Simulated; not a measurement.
# P4Mg2Si2Fe, a composed functional: a self-consistent calculation at fixed positions

Program: an electronic-structure code (development build), plane waves with its own PAW datasets. The cell is a crystal's, with a point defect. It was generated, and needn't be a real material.

## Input

Lengths are in Å, energies in eV and positions fractional. Keys for the starting density, mixing and convergence are left out.

```yaml
crystal:
  lattice:
    - [-0.088542, 5.9, -0.156053]
    - [6.078185, -0.088542, -0.148841]
    - [3.12614, 3.043411, -5.195243]
  atoms:
    - { symbol: P, position: [0.383142, 0.41685, 0.720265] }
    - { symbol: P, position: [0.607715, 0.136138, 0.248977] }
    - { symbol: P, position: [0.856787, 0.851384, 0.751988] }
    - { symbol: P, position: [0.113929, 0.645027, 0.248358] }
    - { symbol: Mg, position: [0.47509, 0.51279, 0.039607] }
    - { symbol: Mg, position: [0.25089, 0.75855, 0.493684] }
    - { symbol: Si, position: [0.022557, 0.029581, 0.971858] }
    - { symbol: Si, position: [0.739194, 0.25844, 0.477517] }
    - { symbol: Fe, position: [0.99861, 0.412822, 0.04962] }
kpoints:
  mp_grid: { grid: [2, 2, 2], shift: [0, 0, 0] }
magnetization:
  spin_polarized: false
scf:
  occupations: { method: fermi_dirac, width: 0.0829 }
hamiltonian:
  pseudopotentials: { kind: paw }
  xc:
    exchange: pbe
    correlation: pbe
    exx: { coeff: 0.13, omega: 0.149 }
total_charge: -1
basis:
  ecutwfc: 420
```

## Result

The hybrid ran on the mesh above. Its free energy and density were then corrected to a 4×4×4 mesh, by adding the change that a PBE run showed between the two meshes.

- Free energy: -12614.2695 eV per cell, -1401.5855 eV per atom (its zero depends on the PAW datasets)
- Valence electrons: 65
- k-points at the start of the run: 8
- Spin: not polarised

Electrons near each atom are the smooth valence density's integral over a sphere (radii in Å: P 1.39, Mg 1.40, Si 1.40, Fe 1.40). The spheres may overlap, only waves up to 11 Å⁻¹ are summed, and the values aren't ionic charges.

| Atom | Electrons |
|---|---|
| P 1 | 4.70 |
| P 2 | 4.87 |
| P 3 | 4.51 |
| P 4 | 4.66 |
| Mg 5 | 9.42 |
| Mg 6 | 9.41 |
| Si 7 | 3.17 |
| Si 8 | 3.42 |
| Fe 9 | 16.16 |

Long-wave Fourier components of the smooth valence density, as its integral over the cell times exp(-iG·r), in electrons:

| h k l | d, Å | Re | Im |
|---|---|---|---|
| 0 1 1 | 5.321 | -20.3 | -7.32 |
| 1 0 1 | 5.210 | 7.75 | 2.91 |
| 0 1 0 | 5.083 | -18.6 | 0.14 |
| 0 0 1 | 5.032 | 12.6 | -6.76 |
| 1 0 0 | 4.967 | 7.32 | -7.26 |
| 1 -1 0 | 4.296 | -11.8 | 7.69 |
| 1 1 1 | 4.162 | -13.0 | -5.45 |
| 1 1 2 | 3.331 | 5.33 | -10.5 |
| 1 -1 1 | 3.273 | 7.69 | 18.6 |
| 1 -1 -1 | 3.262 | 5.36 | -2.45 |
| 1 1 0 | 3.096 | 6.64 | 1.00 |
| 0 2 1 | 3.035 | 16.7 | 5.53 |
| 0 1 2 | 3.003 | -16.5 | 11.2 |
| 1 0 2 | 2.987 | 3.32 | -9.98 |

This state isn't known to be the ground state.
